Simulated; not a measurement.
# CrPt3, HSE06: a self-consistent calculation at fixed positions

Program: an electronic-structure code (development build), plane waves with its own PAW datasets. The cell is a known structure type with other elements put in, at an estimated volume. It was generated, and needn't be a real material.

## Input

Lengths are in Å, energies in eV and positions fractional. Keys for the starting density, mixing and convergence are left out.

```yaml
crystal:
  lattice:
    - [0.0, 3.897047, 0.0]
    - [3.897047, 0.0, 0.0]
    - [1.948524, 1.948524, -3.948523]
  atoms:
    - { symbol: Cr, position: [0.0, 0.0, 0.0], spin: 3.0 }
    - { symbol: Pt, position: [0.5, 0.5, 0.0] }
    - { symbol: Pt, position: [0.75, 0.25, 0.5] }
    - { symbol: Pt, position: [0.25, 0.75, 0.5] }
kpoints:
  mp_grid: { grid: [3, 3, 3], shift: [0, 0, 0] }
magnetization:
  spin_polarized: true
scf:
  occupations: { method: fermi_dirac }
hamiltonian:
  pseudopotentials: { kind: paw }
  xc: hse06
basis:
  ecutwfc: 420
```

## Result

The hybrid ran on the mesh above. Its free energy and density were then corrected to a 5×5×5 mesh, by adding the change that a PBE run showed between the two meshes.

- Free energy: -40953.3291 eV per cell, -10238.3323 eV per atom (its zero depends on the PAW datasets)
- Valence electrons: 68
- Spin: collinear
- Total spin moment of the cell: about 2.4 μB

Electrons near each atom are the smooth valence density's integral over a sphere (radii in Å: Cr 1.40, Pt 1.40). The spheres may overlap, only waves up to 11 Å⁻¹ are summed, and the values aren't ionic charges. The spin moments are the program's own, from other spheres that don't overlap.

| Atom | Electrons | Spin moment, μB |
|---|---|---|
| Cr 1 | 13.25 | 3.29 |
| Pt 2 | 17.12 | -0.35 |
| Pt 3 | 17.13 | -0.22 |
| Pt 4 | 17.13 | -0.22 |

Long-wave Fourier components of the smooth valence density, as the integral over the cell of the density times exp(-iG·r), in electrons:

| h k l | d, Å | Re | Im |
|---|---|---|---|
| 0 0 1 | 3.949 | -2.45 | 0.00 |
| 0 1 0 | 3.495 | -2.08 | 0.00 |
| 1 0 0 | 3.495 | -2.08 | 0.00 |
| 0 1 1 | 3.495 | -2.08 | 0.00 |
| 1 0 1 | 3.495 | -2.08 | 0.00 |
| 1 -1 0 | 2.756 | -1.12 | 0.00 |
| 1 1 1 | 2.756 | -1.21 | 0.00 |
| 1 1 0 | 2.260 | 30.6 | 0.00 |
| 1 -1 1 | 2.260 | 30.7 | 0.00 |
| 1 -1 -1 | 2.260 | 30.7 | 0.00 |
| 1 1 2 | 2.260 | 30.6 | 0.00 |
| 0 1 -1 | 2.181 | -0.15 | 0.00 |
| 1 0 -1 | 2.181 | -0.15 | 0.00 |
| 0 1 2 | 2.181 | -0.15 | 0.00 |

This state isn't known to be the ground state. The atoms' spin moments are those before the correction to the finer mesh.
